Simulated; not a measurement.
# SbBa2O12LaNdC3H3, a composed functional +U: a self-consistent calculation at fixed positions

Program: an electronic-structure code (development build), plane waves with its own PAW datasets. The cell is a stack of two films. It was generated, and needn't be a real material.

## Input

Lengths are in Å, energies in eV and positions fractional. Keys for the starting density, mixing and convergence are left out.

```yaml
crystal:
  lattice:
    - [6.297408, 0.046576, 0.009661]
    - [-2.883059, 5.425638, -0.047232]
    - [0.013749, -0.068757, 8.866662]
  atoms:
    - { symbol: Sb, position: [0.051686, 0.859999, 0.206069] }
    - { symbol: Ba, position: [0.377376, 0.533924, 0.336319] }
    - { symbol: Ba, position: [0.719487, 0.163795, 0.07626] }
    - { symbol: O, position: [0.918574, 0.005833, 0.33112] }
    - { symbol: O, position: [0.367495, 0.007007, 0.336826] }
    - { symbol: O, position: [0.212779, 0.699652, 0.05748] }
    - { symbol: O, position: [0.743139, 0.683237, 0.077949] }
    - { symbol: O, position: [0.206236, 0.173713, 0.0839] }
    - { symbol: O, position: [0.898872, 0.532286, 0.337365] }
    - { symbol: La, position: [0.72123, 0.189011, 0.473133] }
    - { symbol: Nd, position: [0.405712, 0.393423, 0.644756], spin: 3.0 }
    - { symbol: O, position: [0.804806, 0.504782, 0.830586] }
    - { symbol: O, position: [0.546231, 0.772104, 0.818177] }
    - { symbol: O, position: [0.324155, 0.287598, 0.935687] }
    - { symbol: O, position: [0.990198, 0.973537, 0.956751] }
    - { symbol: O, position: [0.060722, 0.451998, 0.702896] }
    - { symbol: O, position: [0.459063, 0.031503, 0.700742] }
    - { symbol: C, position: [0.90626, 0.895248, 0.579029] }
    - { symbol: C, position: [0.971254, 0.504119, 0.804358] }
    - { symbol: C, position: [0.505038, 0.945324, 0.798218] }
    - { symbol: H, position: [0.93384, 0.920956, 0.700317] }
    - { symbol: H, position: [0.089249, 0.558719, 0.911589] }
    - { symbol: H, position: [0.580874, 0.081872, 0.905899] }
kpoints:
  mp_grid: { grid: [3, 4, 2], shift: [0.0, 0.0, 0.0] }
magnetization:
  spin_polarized: true
scf:
  occupations: { method: gaussian, width: 0.0635 }
  lower_state_search: full
hamiltonian:
  pseudopotentials: { kind: paw }
  xc: { exchange: r2scan, correlation: pbe }
  hubbard:
    projectors: all-electron-ortho-atomic
    sites: [{ species: Nd, l: f, u: 7.91, j: 0.79 }]
basis:
  ecutwfc: 500
```

## Result

- Free energy: -39647.3390 eV per cell, -1723.7973 eV per atom (its zero depends on the PAW datasets)
- Energy extrapolated to zero smearing: -39647.3317 eV per cell
- Valence electrons: 147
- k-points at the start of the run: 14
- Spin: collinear
- Total spin moment of the cell: about 7.0 μB

Electrons near each atom are the smooth valence density's integral over a sphere (radii in Å: Sb 1.40, Ba 1.40, O 0.95, La 1.40, Nd 1.40, C 1.06, H 0.66). The spheres may overlap, only waves up to 11 Å⁻¹ are summed, and the values aren't ionic charges. The spin moments are the program's own, from other spheres that don't overlap.

| Atom | Electrons | Spin moment, μB |
|---|---|---|
| Sb 1 | 13.63 | 0.00 |
| Ba 2 | 7.34 | 0.03 |
| Ba 3 | 7.49 | 0.00 |
| O 4 | 5.81 | 0.06 |
| O 5 | 5.69 | 0.00 |
| O 6 | 5.55 | -0.16 |
| O 7 | 5.53 | -0.06 |
| O 8 | 5.70 | 0.24 |
| O 9 | 5.69 | 0.02 |
| La 10 | 8.32 | 0.03 |
| Nd 11 | 11.73 | 3.73 |
| O 12 | 6.31 | -0.03 |
| O 13 | 6.04 | 0.01 |
| O 14 | 5.51 | 0.12 |
| O 15 | 5.38 | 0.87 |
| O 16 | 6.17 | -0.03 |
| O 17 | 6.28 | 0.00 |
| C 18 | 3.57 | 0.29 |
| C 19 | 6.89 | -0.01 |
| C 20 | 6.31 | 0.00 |
| H 21 | 0.89 | 0.01 |
| H 22 | 0.84 | -0.03 |
| H 23 | 0.95 | 0.00 |

Eigenvalues of the Hubbard occupation matrices (spin up; spin down):

- Nd 11 4f: 0.00 0.00 0.00 0.96 0.98 0.99 0.99; 0.00 0.00 0.00 0.00 0.00 0.00 0.00

Long-wave Fourier components of the smooth valence density, as its integral over the cell times exp(-iG·r), in electrons:

| h k l | d, Å | Re | Im |
|---|---|---|---|
| 0 0 1 | 8.866 | 9.84 | -3.05 |
| 1 0 0 | 5.583 | 6.19 | -1.74 |
| 0 1 0 | 5.446 | 6.05 | -0.24 |
| 1 -1 0 | 5.318 | 4.50 | -11.1 |
| 1 0 -1 | 4.734 | 10.7 | 15.4 |
| 1 0 1 | 4.715 | 7.39 | -23.1 |
| 0 1 -1 | 4.673 | -5.75 | 25.0 |
| 0 1 1 | 4.609 | 14.7 | -6.08 |
| 1 -1 1 | 4.582 | -5.25 | -11.3 |
| 1 -1 -1 | 4.538 | 17.1 | 0.51 |
| 0 0 2 | 4.433 | -12.7 | -0.10 |
| 1 0 -2 | 3.479 | 6.83 | 6.35 |
| 0 1 -2 | 3.465 | 4.81 | -10.4 |
| 1 0 2 | 3.464 | -10.2 | 3.49 |

This state isn't known to be the ground state. An open f shell has many self-consistent states, and a run often ends in a higher one.
